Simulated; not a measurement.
# Pt4Gd4, PBE: a self-consistent calculation at fixed positions

Program: an electronic-structure code (development build), plane waves with its own PAW datasets. The cell is a slab in vacuum. It was generated, and needn't be a real material.

## Input

Lengths are in Å, energies in eV and positions fractional. Keys for the starting density, mixing and convergence are left out.

```yaml
crystal:
  lattice:
    - [7.168846, 0.0, 0.0]
    - [-0.282816, 4.325275, 0.0]
    - [0.0, 0.0, 21.24866741]
  atoms:
    - { symbol: Pt, position: [0.011408, 0.291642, 0.4144502], spin: 0.0 }
    - { symbol: Pt, position: [0.461561, 0.775245, 0.54855757], spin: 0.0 }
    - { symbol: Pt, position: [0.546366, 0.269946, 0.46236009], spin: 0.0 }
    - { symbol: Pt, position: [0.969167, 0.795518, 0.59997492], spin: 0.0 }
    - { symbol: Gd, position: [0.178473, 0.275602, 0.5491727], spin: 7.0 }
    - { symbol: Gd, position: [0.328323, 0.767389, 0.40002509], spin: -7.0 }
    - { symbol: Gd, position: [0.6877, 0.256509, 0.5973469], spin: 7.0 }
    - { symbol: Gd, position: [0.815297, 0.783898, 0.46094568], spin: -7.0 }
kpoints:
  mp_grid: { grid: [3, 4, 1], shift: [0.0, 0.5, 0.0] }
magnetization:
  spin_polarized: true
scf:
  occupations: { method: fermi_dirac }
hamiltonian:
  pseudopotentials: { kind: paw }
  xc: pbe
efield:
  axis: 3
  dipole_correction: true
basis:
  ecutwfc: 420
```

## Result

- Free energy: -87426.0123 eV per cell, -10928.2515 eV per atom (its zero depends on the PAW datasets)
- Energy extrapolated to zero smearing: -87425.8661 eV per cell
- Valence electrons: 144
- k-points at the start of the run: 6
- Spin: collinear
- Total spin moment of the cell: about 0.0 μB

Electrons near each atom are the smooth valence density's integral over a sphere (radii in Å: Pt 1.40, Gd 1.40). The spheres may overlap, only waves up to 11 Å⁻¹ are summed, and the values aren't ionic charges. The spin moments are the program's own, from other spheres that don't overlap.

| Atom | Electrons | Spin moment, μB |
|---|---|---|
| Pt 1 | 16.95 | 0.00 |
| Pt 2 | 16.99 | 0.00 |
| Pt 3 | 16.99 | 0.00 |
| Pt 4 | 16.96 | 0.01 |
| Gd 5 | 15.74 | 6.90 |
| Gd 6 | 15.64 | -6.82 |
| Gd 7 | 15.73 | 6.85 |
| Gd 8 | 15.80 | -6.91 |

Long-wave Fourier components of the smooth valence density, as the integral over the cell of the density times exp(-iG·r), in electrons:

| h k l | d, Å | Re | Im |
|---|---|---|---|
| 0 0 1 | 21.249 | -127 | 3.38 |
| 0 0 2 | 10.624 | 83.1 | -4.91 |
| 1 0 0 | 7.154 | 0.70 | 3.76 |
| 0 0 3 | 7.083 | -29.2 | 3.76 |
| 1 0 1 | 6.780 | -7.01 | -2.17 |
| 1 0 -1 | 6.780 | 10.2 | -4.98 |
| 1 0 2 | 5.934 | 3.54 | 1.85 |
| 1 0 -2 | 5.934 | -18.2 | 4.39 |
| 0 0 4 | 5.312 | -16.6 | -0.55 |
| 1 0 3 | 5.033 | 9.65 | -3.48 |
| 1 0 -3 | 5.033 | 17.5 | -1.81 |
| 0 1 0 | 4.325 | 2.38 | -0.38 |
| 1 0 4 | 4.265 | -27.6 | 6.36 |
| 1 0 -4 | 4.265 | -6.97 | -1.51 |

This state isn't known to be the ground state.
